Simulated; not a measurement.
# Br4Be2, r2SCAN50: a self-consistent calculation at fixed positions

Program: an electronic-structure code (development build), plane waves with its own PAW datasets. The cell is strained, with displaced atoms. It was generated, and needn't be a real material.

## Input

Lengths are in Å, energies in eV and positions fractional. Keys for the starting density, mixing and convergence are left out.

```yaml
crystal:
  lattice:
    - [0.037789, -0.022449, 5.580567]
    - [5.720993, 0.002736, 0.037967]
    - [2.844158, 5.351112, -2.79237]
  atoms:
    - { symbol: Br, position: [0.12028, 0.105069, 0.230361] }
    - { symbol: Br, position: [0.889427, 0.900261, 0.768639] }
    - { symbol: Br, position: [0.387316, 0.313988, 0.777145] }
    - { symbol: Br, position: [0.602709, 0.675451, 0.221475] }
    - { symbol: Be, position: [0.259149, 0.006379, 0.003858] }
    - { symbol: Be, position: [0.744258, 0.990096, 0.000145] }
kpoints:
  mp_grid: { grid: [2, 2, 2], shift: [0, 0, 0] }
magnetization:
  spin_polarized: false
scf:
  occupations: { method: fermi_dirac, width: 0.0206 }
hamiltonian:
  pseudopotentials: { kind: paw }
  xc: r2scan50
basis:
  ecutwfc: 500
```

## Result

The hybrid ran on the mesh above. Its free energy and density were then corrected to a 4×4×4 mesh, by adding the change that an r2SCAN run showed between the two meshes.

- Free energy: -11361.1253 eV per cell, -1893.5209 eV per atom (its zero depends on the PAW datasets)
- Valence electrons: 32
- k-points at the start of the run: 8
- Spin: not polarised

Electrons near each atom are the smooth valence density's integral over a sphere (radii in Å: Br 1.40, Be 1.31). The spheres may overlap, only waves up to 11 Å⁻¹ are summed, and the values aren't ionic charges.

| Atom | Electrons |
|---|---|
| Br 1 | 6.16 |
| Br 2 | 6.16 |
| Br 3 | 6.22 |
| Br 4 | 6.21 |
| Be 5 | 2.15 |
| Be 6 | 2.00 |

Long-wave Fourier components of the smooth valence density, as its integral over the cell times exp(-iG·r), in electrons:

| h k l | d, Å | Re | Im |
|---|---|---|---|
| 0 0 1 | 5.338 | 5.58 | -0.01 |
| 0 1 1 | 5.045 | 5.48 | 0.38 |
| 0 1 0 | 5.040 | 6.16 | -0.25 |
| 1 0 -1 | 4.962 | -0.09 | -0.48 |
| 1 0 0 | 4.929 | -0.41 | -0.49 |
| 1 1 0 | 4.021 | -0.51 | -0.24 |
| 1 -1 -1 | 3.968 | -0.65 | -0.03 |
| 1 1 -1 | 3.220 | 12.2 | 0.02 |
| 1 1 1 | 3.204 | -12.6 | -0.18 |
| 1 -1 -2 | 3.194 | -12.4 | 0.16 |
| 1 -1 0 | 3.175 | 11.9 | -0.12 |
| 0 1 2 | 3.023 | -0.48 | 0.22 |
| 0 1 -1 | 3.021 | -0.83 | -0.23 |
| 1 0 -2 | 3.011 | -0.33 | 0.17 |

This state isn't known to be the ground state.
